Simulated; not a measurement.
# H2, PBE: a self-consistent calculation at fixed positions

Program: an electronic-structure code (development build), plane waves with its own PAW datasets. The cell is a crystal's, with a point defect. It was generated, and needn't be a real material.

## Input

Lengths are in Å, energies in eV and positions fractional. Keys for the starting density, mixing and convergence are left out.

```yaml
crystal:
  lattice:
    - [-0.005426, 2.761986, 2.690338]
    - [2.80091, -0.006212, 2.691123]
    - [2.777588, 2.73945, 0.01711]
  atoms:
    - { symbol: H, position: [0.273829, 0.217255, 0.262353] }
    - { symbol: H, position: [0.629321, 0.802707, 0.84295] }
kpoints:
  mp_grid: { grid: [6, 6, 6], shift: [0.5, 0.0, 0.5] }
magnetization:
  spin_polarized: false
scf:
  occupations: { method: fermi_dirac, width: 0.0265 }
  lower_state_search: "off"
hamiltonian:
  pseudopotentials: { kind: paw }
  xc: pbe
basis:
  ecutwfc: 420
```

## Result

- Free energy: -26.8382 eV per cell, -13.4191 eV per atom (its zero depends on the PAW datasets)
- Energy extrapolated to zero smearing: -26.8377 eV per cell
- Valence electrons: 2
- k-points at the start of the run: 108
- Spin: not polarised

Electrons near each atom are the smooth valence density's integral over a sphere (radii in Å: H 0.66). The spheres may overlap, only waves up to 11 Å⁻¹ are summed, and the values aren't ionic charges.

| Atom | Electrons |
|---|---|
| H 1 | 0.39 |
| H 2 | 0.39 |

Long-wave Fourier components of the smooth valence density, as its integral over the cell times exp(-iG·r), in electrons:

| h k l | d, Å | Re | Im |
|---|---|---|---|
| 0 1 0 | 3.177 | 0.34 | -0.02 |
| 1 0 0 | 3.176 | -0.53 | -0.17 |
| 1 1 1 | 3.168 | -0.10 | 0.01 |
| 0 0 1 | 3.142 | 0.30 | -0.10 |
| 0 1 1 | 2.792 | -0.70 | 0.29 |
| 1 0 1 | 2.754 | -0.91 | 0.02 |
| 1 1 0 | 2.682 | -0.85 | -0.21 |
| 1 -1 0 | 1.971 | 0.36 | 0.14 |
| 1 1 2 | 1.950 | 0.45 | -0.20 |
| 1 2 1 | 1.940 | 0.48 | -0.07 |
| 1 0 -1 | 1.928 | 0.30 | 0.22 |
| 2 1 1 | 1.927 | 0.48 | 0.10 |
| 0 1 -1 | 1.915 | 0.51 | 0.14 |
| 0 2 1 | 1.682 | -0.26 | 0.13 |

This state isn't known to be the ground state.
